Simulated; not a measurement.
# NbCrF6, a composed functional: a self-consistent calculation at fixed positions

Program: an electronic-structure code (development build), plane waves with its own PAW datasets. The cell matches entry 4030623 of the Crystallography Open Database, at 0.978 times its volume per atom.

## Input

Lengths are in Å, energies in eV and positions fractional. Keys for the starting density, mixing and convergence are left out.

```yaml
crystal:
  lattice:
    - [0.0, 5.499986, 0.0]
    - [5.499986, 0.0, 0.0]
    - [2.749993, 2.749993, -4.195821]
  atoms:
    - { symbol: Nb, position: [0.0, 0.0, 0.0] }
    - { symbol: Cr, position: [0.5, 0.5, 0.0] }
    - { symbol: F, position: [0.244, 0.244, 0.0] }
    - { symbol: F, position: [0.244, 0.756, 0.0] }
    - { symbol: F, position: [0.756, 0.756, 0.0] }
    - { symbol: F, position: [0.756, 0.244, 0.0] }
    - { symbol: F, position: [0.216, 0.216, 0.568] }
    - { symbol: F, position: [0.784, 0.784, 0.432] }
kpoints:
  mp_grid: { grid: [2, 2, 3], shift: [0, 0, 0] }
magnetization:
  spin_polarized: false
scf:
  occupations: { method: cold, width: 0.0143 }
hamiltonian:
  pseudopotentials: { kind: paw }
  xc:
    exchange: pbe
    correlation: pbe
    exx: { coeff: 0.251, omega: 0.265 }
basis:
  ecutwfc: 420
```

## Result

The hybrid ran on the mesh above. Its free energy and density were then corrected to a 4×4×4 mesh, by adding the change that a PBE run showed between the two meshes.

- Free energy: -12782.0921 eV per cell, -1597.7615 eV per atom (its zero depends on the PAW datasets)
- Valence electrons: 69
- k-points at the start of the run: 6
- Spin: not polarised

Electrons near each atom are the smooth valence density's integral over a sphere (radii in Å: Nb 1.40, Cr 1.40, F 0.96). The spheres may overlap, only waves up to 11 Å⁻¹ are summed, and the values aren't ionic charges.

| Atom | Electrons |
|---|---|
| Nb 1 | 12.91 |
| Cr 2 | 13.34 |
| F 3 | 6.84 |
| F 4 | 6.84 |
| F 5 | 6.84 |
| F 6 | 6.84 |
| F 7 | 6.84 |
| F 8 | 6.84 |

Long-wave Fourier components of the smooth valence density, as its integral over the cell times exp(-iG·r), in electrons:

| h k l | d, Å | Re | Im |
|---|---|---|---|
| 0 1 0 | 4.600 | 1.52 | 0.00 |
| 0 1 1 | 4.600 | 1.50 | 0.00 |
| 1 0 0 | 4.600 | 1.52 | 0.00 |
| 1 0 1 | 4.600 | 1.50 | 0.00 |
| 0 0 1 | 4.196 | 33.3 | 0.00 |
| 1 1 1 | 3.889 | 31.1 | 0.00 |
| 1 -1 0 | 3.889 | 31.1 | 0.00 |
| 1 1 0 | 2.852 | 5.63 | 0.00 |
| 1 1 2 | 2.852 | 5.68 | 0.00 |
| 1 -1 1 | 2.852 | 5.67 | 0.00 |
| 1 -1 -1 | 2.852 | 5.67 | 0.00 |
| 0 2 1 | 2.750 | 4.43 | 0.00 |
| 2 0 1 | 2.750 | 4.43 | 0.00 |
| 0 1 2 | 2.493 | -7.94 | 0.00 |

This state isn't known to be the ground state.
